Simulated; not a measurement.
# Co2C2O6, a composed functional +U: a self-consistent calculation at fixed positions

Program: an electronic-structure code (development build), plane waves with its own PAW datasets. The cell is a slab in vacuum. It was generated, and needn't be a real material.

## Input

Lengths are in Å, energies in eV and positions fractional. Keys for the starting density, mixing and convergence are left out.

```yaml
crystal:
  lattice:
    - [4.67137, 0.0, 0.0]
    - [-2.323795, 5.12581, 0.0]
    - [0.0, 0.0, 18.591971]
  atoms:
    - { symbol: Co, position: [0.27953, 0.899395, 0.129889], spin: 3.0 }
    - { symbol: Co, position: [0.568379, 0.491769, 0.02588], spin: 3.0 }
    - { symbol: C, position: [0.621132, 0.57948, 0.168417] }
    - { symbol: C, position: [0.901704, 0.165927, 0.074258] }
    - { symbol: O, position: [0.02492, 0.698525, 0.032449] }
    - { symbol: O, position: [0.884114, 0.579493, 0.175793] }
    - { symbol: O, position: [0.513128, 0.652238, 0.122356] }
    - { symbol: O, position: [0.075972, 0.221331, 0.024372] }
    - { symbol: O, position: [0.629612, 0.187045, 0.076584] }
    - { symbol: O, position: [0.051554, 0.136851, 0.134879] }
kpoints:
  mp_grid: { grid: [4, 4, 1], shift: [0.5, 0.5, 0.0] }
magnetization:
  spin_polarized: true
scf:
  occupations: { method: fermi_dirac, width: 0.0389 }
hamiltonian:
  pseudopotentials: { kind: paw }
  xc: { exchange: r2scan, correlation: pbesol }
  hubbard:
    sites: [{ species: Co, l: d, u: 1.8, j: 0.78 }]
    projectors: all-electron-ortho-atomic
basis:
  ecutwfc: 500
```

## Result

- Free energy: -14186.3710 eV per cell, -1418.6371 eV per atom (its zero depends on the PAW datasets)
- Energy extrapolated to zero smearing: -14186.3710 eV per cell
- Valence electrons: 78
- k-points at the start of the run: 8
- Spin: collinear
- Total spin moment of the cell: about 6.0 μB

Electrons near each atom are the smooth valence density's integral over a sphere (radii in Å: Co 1.39, C 1.06, O 0.95). The spheres may overlap, only waves up to 11 Å⁻¹ are summed, and the values aren't ionic charges. The spin moments are the program's own, from other spheres that don't overlap.

| Atom | Electrons | Spin moment, μB |
|---|---|---|
| Co 1 | 16.19 | 2.56 |
| Co 2 | 16.10 | 2.53 |
| C 3 | 5.79 | -0.12 |
| C 4 | 5.94 | 0.00 |
| O 5 | 5.46 | 0.74 |
| O 6 | 5.97 | -0.03 |
| O 7 | 6.20 | -0.02 |
| O 8 | 6.14 | 0.03 |
| O 9 | 5.98 | 0.06 |
| O 10 | 5.89 | 0.05 |

Long-wave Fourier components of the smooth valence density, as the integral over the cell of the density times exp(-iG·r), in electrons:

| h k l | d, Å | Re | Im |
|---|---|---|---|
| 0 0 1 | 18.592 | 61.4 | -39.0 |
| 0 0 2 | 9.296 | 25.0 | -52.7 |
| 0 0 3 | 6.197 | -4.54 | -38.0 |
| 0 1 0 | 5.126 | -6.95 | 4.36 |
| 0 1 1 | 4.941 | -0.70 | -1.11 |
| 0 1 -1 | 4.941 | -13.5 | 2.05 |
| 0 0 4 | 4.648 | -10.8 | -13.1 |
| 0 1 2 | 4.489 | -3.12 | -11.3 |
| 0 1 -2 | 4.489 | -15.3 | -3.41 |
| 1 0 0 | 4.255 | -4.87 | -1.79 |
| 1 -1 0 | 4.247 | 6.59 | -14.8 |
| 1 0 1 | 4.147 | -8.73 | 0.36 |
| 1 0 -1 | 4.147 | -1.91 | -1.42 |
| 1 -1 1 | 4.141 | -0.90 | -9.36 |

This state isn't known to be the ground state.
